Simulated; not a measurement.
# Ce2Ru4, LDA: a self-consistent calculation at fixed positions

Program: an electronic-structure code (development build), plane waves with its own PAW datasets. The cell is a slab in vacuum. It was generated, and needn't be a real material.

## Input

Lengths are in Å, energies in eV and positions fractional. Keys for the starting density, mixing and convergence are left out.

```yaml
crystal:
  lattice:
    - [5.342091, 0.0, 0.0]
    - [2.791519, 4.665562, 0.0]
    - [0.0, 0.0, 11.910741]
  atoms:
    - { symbol: Ce, position: [0.165757, 0.211917, 0.202513], spin: 1.0 }
    - { symbol: Ce, position: [0.527966, 0.539737, 0.304266], spin: 1.0 }
    - { symbol: Ru, position: [0.708207, 0.726883, 0.073397], spin: 2.0 }
    - { symbol: Ru, position: [0.691974, 0.212016, 0.078045], spin: 2.0 }
    - { symbol: Ru, position: [0.20377, 0.642633, 0.10231], spin: 2.0 }
    - { symbol: Ru, position: [0.852607, 0.864838, 0.261242], spin: 2.0 }
kpoints:
  mp_grid: { grid: [4, 4, 1], shift: [0.0, 0.5, 0.0] }
magnetization:
  spin_polarized: true
scf:
  occupations: { method: gaussian, width: 0.1943 }
  lower_state_search: "off"
hamiltonian:
  pseudopotentials: { kind: paw }
  xc: lda
basis:
  ecutwfc: 420
```

## Result

- Free energy: -35821.6482 eV per cell, -5970.2747 eV per atom (its zero depends on the PAW datasets)
- Energy extrapolated to zero smearing: -35821.5151 eV per cell
- Valence electrons: 88
- k-points at the start of the run: 8
- Spin: collinear, with every site's spin moment under 0.01 μB

Electrons near each atom are the smooth valence density's integral over a sphere (radii in Å: Ce 1.40, Ru 1.40). The spheres may overlap, only waves up to 11 Å⁻¹ are summed, and the values aren't ionic charges.

| Atom | Electrons |
|---|---|
| Ce 1 | 9.50 |
| Ce 2 | 9.43 |
| Ru 3 | 15.07 |
| Ru 4 | 15.08 |
| Ru 5 | 15.31 |
| Ru 6 | 15.12 |

Long-wave Fourier components of the smooth valence density, as its integral over the cell times exp(-iG·r), in electrons:

| h k l | d, Å | Re | Im |
|---|---|---|---|
| 0 0 1 | 11.911 | 38.4 | -60.0 |
| 0 0 2 | 5.955 | -8.70 | -33.6 |
| 1 1 0 | 4.687 | 4.88 | 16.8 |
| 0 1 0 | 4.666 | -3.98 | 14.2 |
| 1 0 0 | 4.584 | -0.03 | 16.8 |
| 1 1 1 | 4.362 | 12.7 | 5.81 |
| 1 1 -1 | 4.362 | -10.8 | 11.3 |
| 0 1 1 | 4.344 | 6.78 | 5.63 |
| 0 1 -1 | 4.344 | -12.9 | 3.74 |
| 1 0 1 | 4.278 | 7.69 | 5.50 |
| 1 0 -1 | 4.278 | -9.88 | 11.1 |
| 0 0 3 | 3.970 | 1.86 | -14.9 |
| 1 1 2 | 3.683 | 10.3 | -1.96 |
| 1 1 -2 | 3.683 | -6.12 | -2.01 |

This state isn't known to be the ground state. An open f shell has many self-consistent states, and a run often ends in a higher one.
